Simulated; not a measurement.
# Sb2Ag2Rh2, PBE with spin-orbit coupling: a self-consistent calculation at fixed positions

Program: an electronic-structure code (development build), plane waves with its own PAW datasets. The cell is a known structure type with other elements put in, at an estimated volume. It was generated, and needn't be a real material.

## Input

Lengths are in Å, energies in eV and positions fractional. Keys for the starting density, mixing and convergence are left out.

```yaml
crystal:
  lattice:
    - [4.301525, 0.0, 0.0]
    - [0.0, 4.301525, 0.0]
    - [0.0, 0.0, 6.705065]
  atoms:
    - { symbol: Sb, position: [0.25, 0.25, 0.7292] }
    - { symbol: Sb, position: [0.75, 0.75, 0.2708] }
    - { symbol: Ag, position: [0.75, 0.25, 0.0] }
    - { symbol: Ag, position: [0.25, 0.75, 0.0] }
    - { symbol: Rh, position: [0.25, 0.25, 0.333], spin: 1, spin_axis: [0.0, 0.0, 1.0] }
    - { symbol: Rh, position: [0.75, 0.75, 0.667], spin: 1, spin_axis: [0.0, 0.0, 1.0] }
kpoints:
  mp_grid: { grid: [4, 4, 3], shift: [0.0, 0.0, 0.0] }
magnetization:
  noncollinear: true
  spin_orbit: true
scf:
  occupations: { method: gaussian, width: 0.1102 }
hamiltonian:
  pseudopotentials: { kind: paw_fr }
  xc: pbe
basis:
  ecutwfc: 420
```

## Result

- Free energy: -40968.0202 eV per cell, -6828.0034 eV per atom (its zero depends on the PAW datasets)
- Energy extrapolated to zero smearing: -40968.0125 eV per cell
- Valence electrons: 102
- k-points at the start of the run: 12
- Spin: spinor wavefunctions, with every site's spin moment under 0.01 μB

Electrons near each atom are the smooth valence density's integral over a sphere (radii in Å: Sb 1.40, Ag 1.40, Rh 1.40). The spheres may overlap, only waves up to 11 Å⁻¹ are summed, and the values aren't ionic charges.

| Atom | Electrons |
|---|---|
| Sb 1 | 13.08 |
| Sb 2 | 13.08 |
| Ag 3 | 18.12 |
| Ag 4 | 18.12 |
| Rh 5 | 15.96 |
| Rh 6 | 15.96 |

Long-wave Fourier components of the smooth valence density, as its integral over the cell times exp(-iG·r), in electrons:

| h k l | d, Å | Re | Im |
|---|---|---|---|
| 0 0 1 | 6.705 | 15.8 | 0.00 |
| 0 1 1 | 3.620 | -1.18 | 0.00 |
| 0 1 -1 | 3.620 | 1.18 | 0.00 |
| 1 0 1 | 3.620 | -1.18 | 0.00 |
| 1 0 -1 | 3.620 | 1.18 | 0.00 |
| 0 0 2 | 3.353 | -3.15 | 0.00 |
| 1 1 0 | 3.042 | -14.0 | 0.00 |
| 1 -1 0 | 3.042 | 14.0 | 0.00 |
| 1 1 1 | 2.770 | 35.7 | 0.00 |
| 1 1 -1 | 2.770 | 35.7 | 0.00 |
| 1 -1 1 | 2.770 | -35.7 | 0.00 |
| 1 -1 -1 | 2.770 | -35.7 | 0.00 |
| 0 1 2 | 2.644 | 12.4 | 0.00 |
| 0 1 -2 | 2.644 | -12.4 | 0.00 |

This state isn't known to be the ground state.
